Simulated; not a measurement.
# VRh2Sn, a composed functional: a self-consistent calculation at fixed positions

Program: an electronic-structure code (development build), plane waves with its own PAW datasets. The cell is strained, with displaced atoms. It was generated, and needn't be a real material.

## Input

Lengths are in Å, energies in eV and positions fractional. Keys for the starting density, mixing and convergence are left out.

```yaml
crystal:
  lattice:
    - [-0.107882, 2.941909, 3.048344]
    - [3.133827, -0.063683, 3.004145]
    - [3.218095, 2.981977, -0.14795]
  atoms:
    - { symbol: V, position: [0.527552, 0.487299, 0.470257] }
    - { symbol: Rh, position: [0.265728, 0.26069, 0.235775] }
    - { symbol: Rh, position: [0.732117, 0.682973, 0.775072] }
    - { symbol: Sn, position: [0.019672, 0.015819, 0.994511] }
kpoints:
  mp_grid: { grid: [5, 5, 5], shift: [0.0, 0.5, 0.0] }
magnetization:
  spin_polarized: false
scf:
  occupations: { method: fermi_dirac, width: 0.024 }
  lower_state_search: "off"
hamiltonian:
  pseudopotentials: { kind: paw }
  xc: { exchange: rpw86, correlation: lyp }
basis:
  ecutwfc: 420
```

## Result

- Free energy: -21891.9307 eV per cell, -5472.9827 eV per atom (its zero depends on the PAW datasets)
- Energy extrapolated to zero smearing: -21891.9261 eV per cell
- Valence electrons: 61
- k-points at the start of the run: 63
- Spin: not polarised

Electrons near each atom are the smooth valence density's integral over a sphere (radii in Å: V 1.40, Rh 1.40, Sn 1.40). The spheres may overlap, only waves up to 11 Å⁻¹ are summed, and the values aren't ionic charges.

| Atom | Electrons |
|---|---|
| V 1 | 12.34 |
| Rh 2 | 16.56 |
| Rh 3 | 16.62 |
| Sn 4 | 12.74 |

Long-wave Fourier components of the smooth valence density, as its integral over the cell times exp(-iG·r), in electrons:

| h k l | d, Å | Re | Im |
|---|---|---|---|
| 0 0 1 | 3.686 | 3.27 | -1.55 |
| 1 0 0 | 3.618 | -2.53 | 0.44 |
| 0 1 0 | 3.563 | -5.87 | -2.71 |
| 1 1 1 | 3.462 | 5.16 | -1.76 |
| 0 1 1 | 3.225 | -5.27 | -1.48 |
| 1 1 0 | 3.095 | -3.71 | -6.50 |
| 1 0 1 | 2.992 | -5.06 | -0.01 |
| 1 0 -1 | 2.304 | 28.3 | -2.67 |
| 1 -1 0 | 2.204 | 27.1 | -4.33 |
| 0 1 -1 | 2.189 | 26.0 | 1.55 |
| 1 1 2 | 2.184 | 26.8 | 2.59 |
| 1 2 1 | 2.168 | 24.4 | 3.75 |
| 2 1 1 | 2.115 | 25.0 | -0.05 |
| 0 1 2 | 1.958 | 0.11 | -2.62 |

This state isn't known to be the ground state.
